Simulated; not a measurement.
# La6I6Ru2, LDA: a self-consistent calculation at fixed positions

Program: an electronic-structure code (development build), plane waves with its own PAW datasets. The cell is strained, with displaced atoms. It was generated, and needn't be a real material.

## Input

Lengths are in Å, energies in eV and positions fractional. Keys for the starting density, mixing and convergence are left out.

```yaml
crystal:
  lattice:
    - [9.44923694, 0.01397821, -0.14810769]
    - [0.00650347, 4.4673959, -0.01273211]
    - [-0.95166349, -0.03765101, 12.74594587]
  atoms:
    - { symbol: La, position: [0.09731652, 0.25231438, 0.89213507] }
    - { symbol: La, position: [0.90791954, 0.71681746, 0.11391962] }
    - { symbol: La, position: [0.11471742, 0.26446745, 0.33184455] }
    - { symbol: La, position: [0.88373681, 0.75678106, 0.65608443] }
    - { symbol: La, position: [0.31335521, 0.75953735, 0.12646661] }
    - { symbol: La, position: [0.69313676, 0.24828712, 0.87455004] }
    - { symbol: I, position: [0.39506102, 0.74784999, 0.85380929] }
    - { symbol: I, position: [0.61084036, 0.27529047, 0.13146082] }
    - { symbol: I, position: [0.3828945, 0.77554277, 0.37948994] }
    - { symbol: I, position: [0.6276171, 0.2425809, 0.60713883] }
    - { symbol: I, position: [0.14425294, 0.24968888, 0.61536777] }
    - { symbol: I, position: [0.85410001, 0.76539187, 0.39086666] }
    - { symbol: Ru, position: [0.11949653, 0.23392515, 0.12781201] }
    - { symbol: Ru, position: [0.88589298, 0.73381466, 0.878747] }
kpoints:
  mp_grid: { grid: [2, 4, 2], shift: [0.0, 0.0, 0.5] }
magnetization:
  spin_polarized: false
scf:
  occupations: { method: fermi_dirac }
  lower_state_search: "off"
hamiltonian:
  pseudopotentials: { kind: paw }
  xc: lda
total_charge: -2
basis:
  ecutwfc: 420
```

## Result

- Free energy: -92104.5576 eV per cell, -6578.8970 eV per atom (its zero depends on the PAW datasets)
- Energy extrapolated to zero smearing: -92104.4076 eV per cell
- Valence electrons: 202
- k-points at the start of the run: 8
- Spin: not polarised

Electrons near each atom are the smooth valence density's integral over a sphere (radii in Å: La 1.40, I 1.40, Ru 1.40). The spheres may overlap, only waves up to 11 Å⁻¹ are summed, and the values aren't ionic charges.

| Atom | Electrons |
|---|---|
| La 1 | 8.28 |
| La 2 | 8.29 |
| La 3 | 8.36 |
| La 4 | 8.28 |
| La 5 | 8.30 |
| La 6 | 8.30 |
| I 7 | 15.13 |
| I 8 | 15.15 |
| I 9 | 15.15 |
| I 10 | 15.15 |
| I 11 | 15.14 |
| I 12 | 15.15 |
| Ru 13 | 15.33 |
| Ru 14 | 15.24 |

Long-wave Fourier components of the smooth valence density, as its integral over the cell times exp(-iG·r), in electrons:

| h k l | d, Å | Re | Im |
|---|---|---|---|
| 0 0 1 | 12.729 | 12.9 | -0.78 |
| 1 0 0 | 9.412 | 18.0 | 0.89 |
| 1 0 -1 | 7.916 | 15.9 | -1.21 |
| 1 0 1 | 7.262 | -10.7 | -1.05 |
| 0 0 2 | 6.365 | -0.92 | -1.01 |
| 1 0 -2 | 5.508 | 1.53 | 6.47 |
| 1 0 2 | 5.065 | 0.44 | 4.19 |
| 2 0 0 | 4.706 | -0.70 | -0.19 |
| 2 0 -1 | 4.549 | 6.84 | -0.35 |
| 0 1 0 | 4.467 | 0.40 | -0.19 |
| 2 0 1 | 4.290 | 5.05 | -0.99 |
| 0 0 3 | 4.243 | -15.2 | 0.87 |
| 0 1 -1 | 4.223 | -7.51 | 0.33 |
| 0 1 1 | 4.208 | -2.68 | -1.54 |

This state isn't known to be the ground state.
